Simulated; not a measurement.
# Ga4Cl4Se4, a composed functional: a self-consistent calculation at fixed positions

Program: an electronic-structure code (development build), plane waves with its own PAW datasets. The cell is a known structure type with other elements put in, at an estimated volume. It was generated, and needn't be a real material.

## Input

Lengths are in Å, energies in eV and positions fractional. Keys for the starting density, mixing and convergence are left out.

```yaml
crystal:
  lattice:
    - [5.579023, 0.0, 0.0]
    - [0.0, 13.791208, 0.0]
    - [0.0, 0.0, 3.891588]
  atoms:
    - { symbol: Ga, position: [0.0208, 0.3135, 0.0] }
    - { symbol: Ga, position: [0.9792, 0.6865, 0.0] }
    - { symbol: Ga, position: [0.5208, 0.1865, 0.5] }
    - { symbol: Ga, position: [0.4792, 0.8135, 0.5] }
    - { symbol: Cl, position: [0.2636, 0.428, 0.0] }
    - { symbol: Cl, position: [0.7364, 0.572, 0.0] }
    - { symbol: Cl, position: [0.7636, 0.072, 0.5] }
    - { symbol: Cl, position: [0.2364, 0.928, 0.5] }
    - { symbol: Se, position: [0.245, 0.1563, 0.0] }
    - { symbol: Se, position: [0.755, 0.8437, 0.0] }
    - { symbol: Se, position: [0.745, 0.3437, 0.5] }
    - { symbol: Se, position: [0.255, 0.6563, 0.5] }
kpoints:
  mp_grid: { grid: [3, 2, 5], shift: [0.5, 0.0, 0.0] }
magnetization:
  spin_polarized: false
scf:
  occupations: { method: fermi_dirac }
  lower_state_search: "off"
hamiltonian:
  pseudopotentials: { kind: paw }
  xc: { exchange: { b88: 0.28, slater: 0.72 }, correlation: vwn5 }
basis:
  ecutwfc: 420
```

## Result

- Free energy: -40900.5115 eV per cell, -3408.3760 eV per atom (its zero depends on the PAW datasets)
- Energy extrapolated to zero smearing: -40900.5115 eV per cell
- Valence electrons: 144
- k-points at the start of the run: 12
- Spin: not polarised

Electrons near each atom are the smooth valence density's integral over a sphere (radii in Å: Ga 1.40, Cl 1.28, Se 1.40). The spheres may overlap, only waves up to 11 Å⁻¹ are summed, and the values aren't ionic charges.

| Atom | Electrons |
|---|---|
| Ga 1 | 12.28 |
| Ga 2 | 12.28 |
| Ga 3 | 12.28 |
| Ga 4 | 12.28 |
| Cl 5 | 6.28 |
| Cl 6 | 6.28 |
| Cl 7 | 6.28 |
| Cl 8 | 6.28 |
| Se 9 | 15.00 |
| Se 10 | 15.00 |
| Se 11 | 15.00 |
| Se 12 | 15.00 |

Long-wave Fourier components of the smooth valence density, as its integral over the cell times exp(-iG·r), in electrons:

| h k l | d, Å | Re | Im |
|---|---|---|---|
| 0 2 0 | 6.896 | -40.2 | 0.00 |
| 1 1 0 | 5.172 | -14.5 | 0.00 |
| 1 -1 0 | 5.172 | -14.5 | 0.00 |
| 1 2 0 | 4.337 | -28.3 | 0.00 |
| 1 -2 0 | 4.337 | 28.3 | 0.00 |
| 0 1 1 | 3.745 | -4.33 | 0.00 |
| 0 1 -1 | 3.745 | -4.33 | 0.00 |
| 1 3 0 | 3.548 | 34.8 | 0.00 |
| 1 -3 0 | 3.548 | 34.8 | 0.00 |
| 0 4 0 | 3.448 | -38.2 | 0.00 |
| 1 0 1 | 3.192 | 37.2 | 0.00 |
| 1 0 -1 | 3.192 | 37.2 | 0.00 |
| 1 1 1 | 3.110 | -48.0 | 0.00 |
| 1 1 -1 | 3.110 | -48.0 | 0.00 |

This state isn't known to be the ground state.
